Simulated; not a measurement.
# Hf33, a composed functional: a self-consistent calculation at fixed positions

Program: an electronic-structure code (development build), plane waves with its own PAW datasets. The cell is a slab in vacuum. It was generated, and needn't be a real material.

## Input

Lengths are in Å, energies in eV and positions fractional. Keys for the starting density, mixing and convergence are left out.

```yaml
crystal:
  lattice:
    - [3.118001, 0.0, 0.0]
    - [-0.983715, 2.959047, 0.0]
    - [0.0, 0.0, 96.660095]
  atoms:
    - { symbol: Hf, position: [0.713975, 0.748123, 0.014676] }
    - { symbol: Hf, position: [0.186901, 0.221449, 0.04021] }
    - { symbol: Hf, position: [0.625254, 0.714546, 0.069014] }
    - { symbol: Hf, position: [0.044576, 0.227433, 0.096377] }
    - { symbol: Hf, position: [0.48982, 0.662976, 0.122465] }
    - { symbol: Hf, position: [0.998361, 0.169723, 0.1508] }
    - { symbol: Hf, position: [0.430627, 0.652142, 0.176463] }
    - { symbol: Hf, position: [0.862524, 0.137795, 0.204979] }
    - { symbol: Hf, position: [0.326971, 0.619629, 0.232831] }
    - { symbol: Hf, position: [0.762586, 0.07255, 0.258979] }
    - { symbol: Hf, position: [0.204473, 0.602241, 0.286323] }
    - { symbol: Hf, position: [0.692525, 0.102901, 0.312946] }
    - { symbol: Hf, position: [0.149381, 0.533616, 0.341296] }
    - { symbol: Hf, position: [0.580726, 0.054102, 0.367377] }
    - { symbol: Hf, position: [0.067376, 0.547528, 0.395963] }
    - { symbol: Hf, position: [0.514972, 0.006404, 0.42266] }
    - { symbol: Hf, position: [0.896872, 0.532049, 0.449039] }
    - { symbol: Hf, position: [0.340731, 0.010802, 0.476636] }
    - { symbol: Hf, position: [0.787384, 0.471114, 0.504546] }
    - { symbol: Hf, position: [0.235268, 0.962216, 0.531789] }
    - { symbol: Hf, position: [0.750596, 0.456906, 0.558429] }
    - { symbol: Hf, position: [0.153118, 0.971439, 0.584083] }
    - { symbol: Hf, position: [0.652226, 0.406915, 0.613869] }
    - { symbol: Hf, position: [0.065818, 0.932871, 0.641266] }
    - { symbol: Hf, position: [0.54519, 0.419263, 0.668268] }
    - { symbol: Hf, position: [0.973782, 0.907586, 0.693767] }
    - { symbol: Hf, position: [0.481941, 0.390074, 0.722502] }
    - { symbol: Hf, position: [0.878723, 0.869905, 0.750704] }
    - { symbol: Hf, position: [0.354428, 0.331439, 0.778315] }
    - { symbol: Hf, position: [0.818221, 0.83193, 0.804777] }
    - { symbol: Hf, position: [0.174075, 0.31079, 0.832724] }
    - { symbol: Hf, position: [0.706453, 0.840754, 0.858288] }
    - { symbol: Hf, position: [0.130655, 0.311148, 0.886062] }
kpoints:
  mp_grid: { grid: [6, 6, 1], shift: [0.5, 0.5, 0.0] }
magnetization:
  spin_polarized: false
scf:
  occupations: { method: fermi_dirac, width: 0.017 }
  lower_state_search: "off"
hamiltonian:
  pseudopotentials: { kind: paw }
  xc: { exchange: { b88: 0.27, rpw86: 0.73 }, correlation: pbe }
basis:
  ecutwfc: 420
```

## Result

- Free energy: -520830.6029 eV per cell, -15782.7455 eV per atom (its zero depends on the PAW datasets)
- Energy extrapolated to zero smearing: -520830.5702 eV per cell
- Valence electrons: 858
- k-points at the start of the run: 18
- Spin: not polarised

Electrons near each atom are the smooth valence density's integral over a sphere (radii in Å: Hf 1.40). The spheres may overlap, only waves up to 11 Å⁻¹ are summed, and the values aren't ionic charges.

| Atom | Electrons |
|---|---|
| Hf 1 | 23.90 |
| Hf 2 | 23.90 |
| Hf 3 | 23.86 |
| Hf 4 | 23.93 |
| Hf 5 | 23.91 |
| Hf 6 | 23.92 |
| Hf 7 | 23.92 |
| Hf 8 | 23.86 |
| Hf 9 | 23.92 |
| Hf 10 | 23.93 |
| Hf 11 | 23.91 |
| Hf 12 | 23.90 |
| Hf 13 | 23.91 |
| Hf 14 | 23.90 |
| Hf 15 | 23.89 |
| Hf 16 | 23.94 |
| Hf 17 | 23.91 |
| Hf 18 | 23.88 |
| Hf 19 | 23.89 |
| Hf 20 | 23.92 |
| Hf 21 | 23.95 |
| Hf 22 | 23.89 |
| Hf 23 | 23.84 |
| Hf 24 | 23.90 |
| Hf 25 | 23.95 |
| Hf 26 | 23.92 |
| Hf 27 | 23.85 |
| Hf 28 | 23.87 |
| Hf 29 | 23.91 |
| Hf 30 | 23.91 |
| Hf 31 | 23.93 |
| Hf 32 | 23.93 |
| Hf 33 | 23.83 |

Long-wave Fourier components of the smooth valence density, as its integral over the cell times exp(-iG·r), in electrons:

| h k l | d, Å | Re | Im |
|---|---|---|---|
| 0 0 1 | 96.660 | -89.5 | -30.1 |
| 0 0 2 | 48.330 | -72.3 | -51.6 |
| 0 0 3 | 32.220 | -50.2 | -66.1 |
| 0 0 4 | 24.165 | -23.6 | -70.8 |
| 0 0 5 | 19.332 | -0.79 | -64.2 |
| 0 0 6 | 16.110 | 17.8 | -46.5 |
| 0 0 7 | 13.809 | 25.0 | -21.8 |
| 0 0 8 | 12.082 | 14.8 | -20.1 |
| 0 0 9 | 10.740 | 17.6 | -5.04 |
| 0 0 10 | 9.666 | -8.12 | 1.54 |
| 0 0 11 | 8.787 | -8.77 | -6.28 |
| 0 0 12 | 8.055 | -9.03 | -16.7 |
| 0 0 13 | 7.435 | -14.1 | -24.7 |
| 0 0 14 | 6.904 | -6.84 | -25.8 |

This state isn't known to be the ground state.
